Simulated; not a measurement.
# Ag4Er4, PBE: a self-consistent calculation at fixed positions

Program: an electronic-structure code (development build), plane waves with its own PAW datasets. The cell is strained, with displaced atoms. It was generated, and needn't be a real material.

## Input

Lengths are in Å, energies in eV and positions fractional. Keys for the starting density, mixing and convergence are left out.

```yaml
crystal:
  lattice:
    - [3.686702, 3.584415, -3.567226]
    - [-3.668234, 3.597113, 3.598392]
    - [3.650801, 0.024817, 3.556142]
  atoms:
    - { symbol: Ag, position: [0.03745, 0.960502, 0.000328] }
    - { symbol: Ag, position: [0.484123, 0.454926, 0.943401] }
    - { symbol: Ag, position: [0.79362, 0.24141, 0.473862] }
    - { symbol: Ag, position: [0.227729, 0.72867, 0.518078] }
    - { symbol: Er, position: [0.249026, 0.214247, 0.462621] }
    - { symbol: Er, position: [0.736949, 0.744211, 0.511967] }
    - { symbol: Er, position: [0.472232, 0.965542, 0.000445] }
    - { symbol: Er, position: [0.0369, 0.48502, 0.985342] }
kpoints:
  mp_grid: { grid: [3, 3, 4], shift: [0.5, 0.0, 0.0] }
magnetization:
  spin_polarized: false
scf:
  occupations: { method: fermi_dirac }
  lower_state_search: "off"
hamiltonian:
  pseudopotentials: { kind: paw }
  xc: pbe
basis:
  ecutwfc: 420
```

## Result

- Free energy: -78708.7386 eV per cell, -9838.5923 eV per atom (its zero depends on the PAW datasets)
- Energy extrapolated to zero smearing: -78707.6125 eV per cell
- Valence electrons: 164
- k-points at the start of the run: 19
- Spin: not polarised

Electrons near each atom are the smooth valence density's integral over a sphere (radii in Å: Ag 1.40, Er 1.40). The spheres may overlap, only waves up to 11 Å⁻¹ are summed, and the values aren't ionic charges.

| Atom | Electrons |
|---|---|
| Ag 1 | 18.18 |
| Ag 2 | 18.14 |
| Ag 3 | 18.11 |
| Ag 4 | 18.17 |
| Er 5 | 20.05 |
| Er 6 | 19.99 |
| Er 7 | 20.06 |
| Er 8 | 20.04 |

Long-wave Fourier components of the smooth valence density, as its integral over the cell times exp(-iG·r), in electrons:

| h k l | d, Å | Re | Im |
|---|---|---|---|
| 0 1 0 | 5.892 | 2.05 | 2.10 |
| 1 0 0 | 5.877 | 4.90 | -14.0 |
| 1 -1 0 | 5.133 | -0.75 | -1.87 |
| 0 0 1 | 5.095 | -0.21 | 3.57 |
| 1 0 1 | 3.894 | -4.71 | -15.6 |
| 0 1 -1 | 3.867 | 6.42 | 8.82 |
| 0 1 1 | 3.840 | -8.59 | -6.78 |
| 1 0 -1 | 3.806 | -4.05 | -7.21 |
| 1 -1 1 | 3.664 | -9.51 | -3.41 |
| 1 1 0 | 3.591 | -7.76 | -3.32 |
| 1 -1 -1 | 3.569 | -10.0 | -6.55 |
| 1 -2 0 | 3.092 | 0.58 | -5.72 |
| 2 -1 0 | 3.086 | -15.2 | 4.73 |
| 1 1 1 | 2.949 | -3.53 | 9.51 |

This state isn't known to be the ground state.
